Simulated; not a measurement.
# Y2O4Cu2, PBE +U: a self-consistent calculation at fixed positions

Program: an electronic-structure code (development build), plane waves with its own PAW datasets. The cell matches entry 1531596 of the Crystallography Open Database, at 1.042 times its volume per atom.

## Input

Lengths are in Å, energies in eV and positions fractional. Keys for the starting density, mixing and convergence are left out.

```yaml
crystal:
  lattice:
    - [1.794068, 3.107413, 0.0]
    - [-1.794068, 3.107413, 0.0]
    - [0.0, 0.0, 11.562303]
  atoms:
    - { symbol: "Y", position: [0.0, 0.0, 0.0] }
    - { symbol: "Y", position: [0.0, 0.0, 0.5] }
    - { symbol: O, position: [0.3333, 0.3334, 0.0905] }
    - { symbol: O, position: [0.6666, 0.6667, 0.5905] }
    - { symbol: O, position: [0.3333, 0.3334, 0.4095] }
    - { symbol: O, position: [0.6667, 0.6667, 0.9095] }
    - { symbol: Cu, position: [0.3333, 0.3334, 0.25], spin: 1, spin_axis: [-0.2578, 0.18201, -0.9489] }
    - { symbol: Cu, position: [0.6666, 0.6667, 0.75], spin: 1, spin_axis: [-0.8492, 0.32267, -0.41802] }
kpoints:
  mp_grid: { grid: [6, 6, 2], shift: [0.0, 0.0, 0.0] }
magnetization:
  noncollinear: true
  spin_orbit: false
scf:
  occupations: { method: fermi_dirac }
hamiltonian:
  pseudopotentials: { kind: paw }
  xc: pbe
  hubbard:
    projectors: all-electron-ortho-atomic
    sites: [{ species: Cu, l: d, u_eff: 1.49 }]
basis:
  ecutwfc: 420
```

## Result

- Free energy: -23226.1607 eV per cell, -2903.2701 eV per atom (its zero depends on the PAW datasets)
- Energy extrapolated to zero smearing: -23226.1607 eV per cell
- Valence electrons: 84
- k-points at the start of the run: 72
- Spin: spinor wavefunctions, with every site's spin moment under 0.01 μB

Electrons near each atom are the smooth valence density's integral over a sphere (radii in Å: Y 1.40, O 0.95, Cu 1.40). The spheres may overlap, only waves up to 11 Å⁻¹ are summed, and the values aren't ionic charges.

| Atom | Electrons |
|---|---|
| Y 1 | 8.92 |
| Y 2 | 8.92 |
| O 3 | 5.71 |
| O 4 | 5.71 |
| O 5 | 5.71 |
| O 6 | 5.71 |
| Cu 7 | 18.92 |
| Cu 8 | 18.92 |

Eigenvalues of the Hubbard occupation matrices (spin and orbital together):

- Cu 7 3d: 0.85 0.85 1.00 1.00 1.00 1.00 1.00 1.00 1.00 1.00
- Cu 8 3d: 0.85 0.85 1.00 1.00 1.00 1.00 1.00 1.00 1.00 1.00

Long-wave Fourier components of the smooth valence density, as its integral over the cell times exp(-iG·r), in electrons:

| h k l | d, Å | Re | Im |
|---|---|---|---|
| 0 0 2 | 5.781 | -8.36 | 0.00 |
| 1 0 0 | 3.107 | -13.2 | -0.01 |
| 0 1 0 | 3.107 | -13.2 | 0.01 |
| 1 1 0 | 3.107 | -13.2 | 0.00 |
| 1 0 1 | 3.001 | -33.6 | -0.01 |
| 1 0 -1 | 3.001 | 33.6 | 0.01 |
| 0 1 1 | 3.001 | -33.6 | 0.01 |
| 0 1 -1 | 3.001 | 33.6 | -0.01 |
| 1 1 1 | 3.001 | 33.6 | 0.00 |
| 1 1 -1 | 3.001 | -33.6 | 0.00 |
| 0 0 4 | 2.891 | 27.6 | 0.00 |
| 1 0 2 | 2.737 | 19.8 | 0.01 |
| 1 0 -2 | 2.737 | 19.8 | 0.00 |
| 0 1 2 | 2.737 | 19.8 | 0.00 |

This state isn't known to be the ground state.
